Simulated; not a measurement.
# F8Ni4, r2SCAN +U: a self-consistent calculation at fixed positions

Program: an electronic-structure code (development build), plane waves with its own PAW datasets. The cell is a known structure type with other elements put in, at an estimated volume. It was generated, and needn't be a real material.

## Input

Lengths are in Å, energies in eV and positions fractional. Keys for the starting density, mixing and convergence are left out.

```yaml
crystal:
  lattice:
    - [4.37892932, 0.0, 0.0]
    - [0.0, 4.37892932, 0.0]
    - [0.0, 0.0, 5.78738443]
  atoms:
    - { symbol: F, position: [0.3018, 0.3018, 0.0] }
    - { symbol: F, position: [0.3018, 0.3018, 0.5] }
    - { symbol: F, position: [0.1982, 0.8018, 0.25] }
    - { symbol: F, position: [0.1982, 0.8018, 0.75] }
    - { symbol: F, position: [0.6982, 0.6982, 0.0] }
    - { symbol: F, position: [0.6982, 0.6982, 0.5] }
    - { symbol: F, position: [0.8018, 0.1982, 0.25] }
    - { symbol: F, position: [0.8018, 0.1982, 0.75] }
    - { symbol: Ni, position: [0.0, 0.0, 0.0] }
    - { symbol: Ni, position: [0.0, 0.0, 0.5] }
    - { symbol: Ni, position: [0.5, 0.5, 0.25] }
    - { symbol: Ni, position: [0.5, 0.5, 0.75] }
kpoints:
  mp_grid: { grid: [4, 4, 3], shift: [0.0, 0.0, 0.5] }
magnetization:
  spin_polarized: true
scf:
  occupations: { method: fermi_dirac, width: 0.0104 }
hamiltonian:
  pseudopotentials: { kind: paw }
  xc: r2scan
  hubbard:
    projectors: all-electron-ortho-atomic
    sites: [{ species: Ni, l: d, u_eff: 6.78 }]
basis:
  ecutwfc: 500
```

## Result

- Free energy: -29858.0503 eV per cell, -2488.1709 eV per atom (its zero depends on the PAW datasets)
- Energy extrapolated to zero smearing: -29858.0503 eV per cell
- Valence electrons: 128
- k-points at the start of the run: 26 (the crystal's symmetry wasn't imposed)
- Spin: collinear
- Total spin moment of the cell: about 0.0 μB

Electrons near each atom are the smooth valence density's integral over a sphere (radii in Å: F 0.96, Ni 1.38). The spheres may overlap, only waves up to 11 Å⁻¹ are summed, and the values aren't ionic charges. The spin moments are the program's own, from other spheres that don't overlap.

| Atom | Electrons | Spin moment, μB |
|---|---|---|
| F 1 | 6.88 | 0.03 |
| F 2 | 6.88 | 0.03 |
| F 3 | 6.88 | -0.03 |
| F 4 | 6.88 | -0.03 |
| F 5 | 6.88 | 0.03 |
| F 6 | 6.88 | 0.03 |
| F 7 | 6.88 | -0.03 |
| F 8 | 6.88 | -0.03 |
| Ni 9 | 18.53 | -1.74 |
| Ni 10 | 18.53 | -1.74 |
| Ni 11 | 18.53 | 1.74 |
| Ni 12 | 18.53 | 1.74 |

Long-wave Fourier components of the smooth valence density, as its integral over the cell times exp(-iG·r), in electrons:

| h k l | d, Å | Re | Im |
|---|---|---|---|
| 1 1 0 | 3.096 | 58.9 | 0.00 |
| 1 -1 0 | 3.096 | 58.9 | 0.00 |
| 0 1 2 | 2.414 | 35.7 | 0.00 |
| 0 1 -2 | 2.414 | 35.7 | 0.00 |
| 1 0 2 | 2.414 | 35.7 | 0.00 |
| 1 0 -2 | 2.414 | 35.7 | 0.00 |
| 0 2 0 | 2.189 | 17.1 | 0.00 |
| 2 0 0 | 2.189 | 17.1 | 0.00 |
| 1 1 2 | 2.114 | -30.6 | 0.00 |
| 1 1 -2 | 2.114 | -30.6 | 0.00 |
| 1 -1 2 | 2.114 | 30.6 | 0.00 |
| 1 -1 -2 | 2.114 | 30.6 | 0.00 |
| 1 2 0 | 1.958 | 18.1 | 0.00 |
| 1 -2 0 | 1.958 | -18.1 | 0.00 |

This state isn't known to be the ground state.
